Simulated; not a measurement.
# Ce2, PBE: a self-consistent calculation at fixed positions

Program: an electronic-structure code (development build), plane waves with its own PAW datasets. The cell is a known structure type with other elements put in, then strained and with its atoms displaced. It was generated, and needn't be a real material.

## Input

Lengths are in Å, energies in eV and positions fractional. Keys for the starting density, mixing and convergence are left out.

```yaml
crystal:
  lattice:
    - [1.936561, 3.41059, -0.008685]
    - [-1.95837, 3.423182, -0.018226]
    - [0.015004, -0.024433, 6.225575]
  atoms:
    - { symbol: Ce, position: [0.329951, 0.158999, 0.357341] }
    - { symbol: Ce, position: [0.665158, 0.638539, 0.761658] }
kpoints:
  mp_grid: { grid: [5, 5, 3], shift: [0.0, 0.5, 0.5] }
magnetization:
  spin_polarized: false
scf:
  occupations: { method: fermi_dirac }
  lower_state_search: "off"
hamiltonian:
  pseudopotentials: { kind: paw }
  xc: pbe
basis:
  ecutwfc: 420
```

## Result

- Free energy: -13150.2639 eV per cell, -6575.1320 eV per atom (its zero depends on the PAW datasets)
- Energy extrapolated to zero smearing: -13150.0186 eV per cell
- Valence electrons: 24
- k-points at the start of the run: 38
- Spin: not polarised

Electrons near each atom are the smooth valence density's integral over a sphere (radii in Å: Ce 1.40). The spheres may overlap, only waves up to 11 Å⁻¹ are summed, and the values aren't ionic charges.

| Atom | Electrons |
|---|---|
| Ce 1 | 9.34 |
| Ce 2 | 9.34 |

Long-wave Fourier components of the smooth valence density, as its integral over the cell times exp(-iG·r), in electrons:

| h k l | d, Å | Re | Im |
|---|---|---|---|
| 0 0 1 | 6.225 | -5.25 | 2.06 |
| 1 1 0 | 3.417 | -7.35 | -5.61 |
| 0 1 0 | 3.393 | -0.54 | -0.40 |
| 1 0 0 | 3.374 | -5.40 | -0.08 |
| 0 0 2 | 3.113 | -5.68 | 5.27 |
| 1 1 -1 | 3.005 | -1.25 | -2.05 |
| 0 1 -1 | 2.990 | 4.62 | 7.35 |
| 1 1 1 | 2.985 | 6.69 | 1.90 |
| 0 1 1 | 2.969 | -8.00 | -2.15 |
| 1 0 1 | 2.967 | -5.59 | 2.10 |
| 1 0 -1 | 2.966 | 8.03 | 3.29 |
| 1 1 -2 | 2.310 | 0.90 | 5.17 |
| 0 1 -2 | 2.303 | -0.47 | -2.49 |
| 1 1 2 | 2.292 | 2.01 | -0.20 |

This state isn't known to be the ground state.
